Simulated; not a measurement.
# CoSnTi, PBE +U: a self-consistent calculation at fixed positions

Program: an electronic-structure code (development build), plane waves with its own PAW datasets. The cell is a known structure type with other elements put in, then strained and with its atoms displaced. It was generated, and needn't be a real material.

## Input

Lengths are in Å, energies in eV and positions fractional. Keys for the starting density, mixing and convergence are left out.

```yaml
crystal:
  lattice:
    - [0.006582, 3.193584, 3.037457]
    - [3.212446, -0.103891, 3.147931]
    - [3.122757, 3.214368, -0.014202]
  atoms:
    - { symbol: Co, position: [0.974084, 0.055171, 0.962966] }
    - { symbol: Sn, position: [0.594274, 0.470196, 0.539687] }
    - { symbol: Ti, position: [0.206895, 0.220665, 0.281696] }
kpoints:
  mp_grid: { grid: [5, 5, 5], shift: [0.5, 0.0, 0.0] }
magnetization:
  spin_polarized: false
scf:
  occupations: { method: fermi_dirac }
  lower_state_search: "off"
hamiltonian:
  pseudopotentials: { kind: paw }
  xc: pbe
  hubbard:
    projectors: all-electron-ortho-atomic
    sites:
      - { species: Co, l: d, u_eff: 2.84 }
      - { species: Ti, l: d, u_eff: 5.9 }
basis:
  ecutwfc: 420
```

## Result

- Free energy: -13639.9495 eV per cell, -4546.6498 eV per atom (its zero depends on the PAW datasets)
- Energy extrapolated to zero smearing: -13639.8936 eV per cell
- Valence electrons: 43
- k-points at the start of the run: 63
- Spin: not polarised

Electrons near each atom are the smooth valence density's integral over a sphere (radii in Å: Co 1.39, Sn 1.40, Ti 1.40). The spheres may overlap, only waves up to 11 Å⁻¹ are summed, and the values aren't ionic charges.

| Atom | Electrons |
|---|---|
| Co 1 | 16.50 |
| Sn 2 | 12.57 |
| Ti 3 | 11.01 |

Eigenvalues of the Hubbard occupation matrices (for one spin):

- Co 1 3d: 0.70 0.72 0.86 0.88 0.90
- Ti 3 3d: 0.08 0.10 0.15 0.22 0.80

Long-wave Fourier components of the smooth valence density, as its integral over the cell times exp(-iG·r), in electrons:

| h k l | d, Å | Re | Im |
|---|---|---|---|
| 0 1 0 | 3.779 | 5.18 | -14.9 |
| 0 0 1 | 3.639 | 2.63 | -2.50 |
| 1 1 1 | 3.621 | 4.15 | 14.4 |
| 1 0 0 | 3.606 | 7.99 | -0.28 |
| 1 0 1 | 3.253 | 10.3 | -1.91 |
| 0 1 1 | 3.162 | 13.9 | -1.89 |
| 1 1 0 | 3.097 | 13.6 | -8.98 |
| 1 -1 0 | 2.296 | 19.2 | 1.42 |
| 0 1 -1 | 2.288 | 19.8 | -1.10 |
| 1 2 1 | 2.247 | 20.8 | -3.37 |
| 1 1 2 | 2.240 | 19.4 | -1.48 |
| 2 1 1 | 2.201 | 16.6 | -0.69 |
| 1 0 -1 | 2.180 | 20.3 | -0.33 |
| 1 -1 1 | 1.989 | 3.91 | 6.19 |

This state isn't known to be the ground state.
